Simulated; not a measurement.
# GeZn, PBE: a self-consistent calculation at fixed positions

Program: an electronic-structure code (development build), plane waves with its own PAW datasets. The system is an isolated atom, molecule or cluster in a periodic box.

## Input

Lengths are in Å, energies in eV and positions fractional. Keys for the starting density, mixing and convergence are left out.

```yaml
crystal:
  lattice:
    - [9.352838, 0.0, 0.0]
    - [0.0, 10.690401, 0.0]
    - [0.0, 0.0, 8.878887]
  atoms:
    - { symbol: Ge, position: [0.665675, 0.384731, 0.594673] }
    - { symbol: Zn, position: [0.405585, 0.540954, 0.416124] }
kpoints:
  mp_grid: { grid: [1, 1, 1], shift: [0.0, 0.0, 0.0] }
magnetization:
  spin_polarized: false
scf:
  occupations: { method: fermi_dirac }
  lower_state_search: "off"
hamiltonian:
  pseudopotentials: { kind: paw }
  xc: pbe
basis:
  ecutwfc: 420
```

## Result

- Free energy: -7609.1217 eV per cell, -3804.5608 eV per atom (its zero depends on the PAW datasets)
- Energy extrapolated to zero smearing: -7608.9324 eV per cell
- Valence electrons: 26
- k-points at the start of the run: 1
- Spin: not polarised

Electrons near each atom are the smooth valence density's integral over a sphere (radii in Å: Ge 1.40, Zn 1.40). The spheres may overlap, only waves up to 11 Å⁻¹ are summed, and the values aren't ionic charges.

| Atom | Electrons |
|---|---|
| Ge 1 | 12.32 |
| Zn 2 | 10.79 |

Long-wave Fourier components of the smooth valence density, as its integral over the cell times exp(-iG·r), in electrons:

| h k l | d, Å | Re | Im |
|---|---|---|---|
| 0 1 0 | 10.690 | -21.2 | -5.98 |
| 1 0 0 | 9.353 | -16.2 | 5.10 |
| 0 0 1 | 8.879 | -20.8 | 1.69 |
| 1 1 0 | 7.039 | 22.6 | -0.34 |
| 1 -1 0 | 7.039 | 4.84 | -4.30 |
| 0 1 1 | 6.830 | 23.2 | 4.57 |
| 0 1 -1 | 6.830 | 11.0 | 4.59 |
| 1 0 1 | 6.439 | 3.96 | -2.80 |
| 1 0 -1 | 6.439 | 22.2 | -4.71 |
| 1 1 1 | 5.516 | -14.3 | 1.59 |
| 1 1 -1 | 5.516 | -22.1 | -1.33 |
| 1 -1 1 | 5.516 | 6.57 | -1.72 |
| 1 -1 -1 | 5.516 | -14.8 | 7.84 |
| 0 2 0 | 5.345 | 10.6 | 6.82 |

This state isn't known to be the ground state.
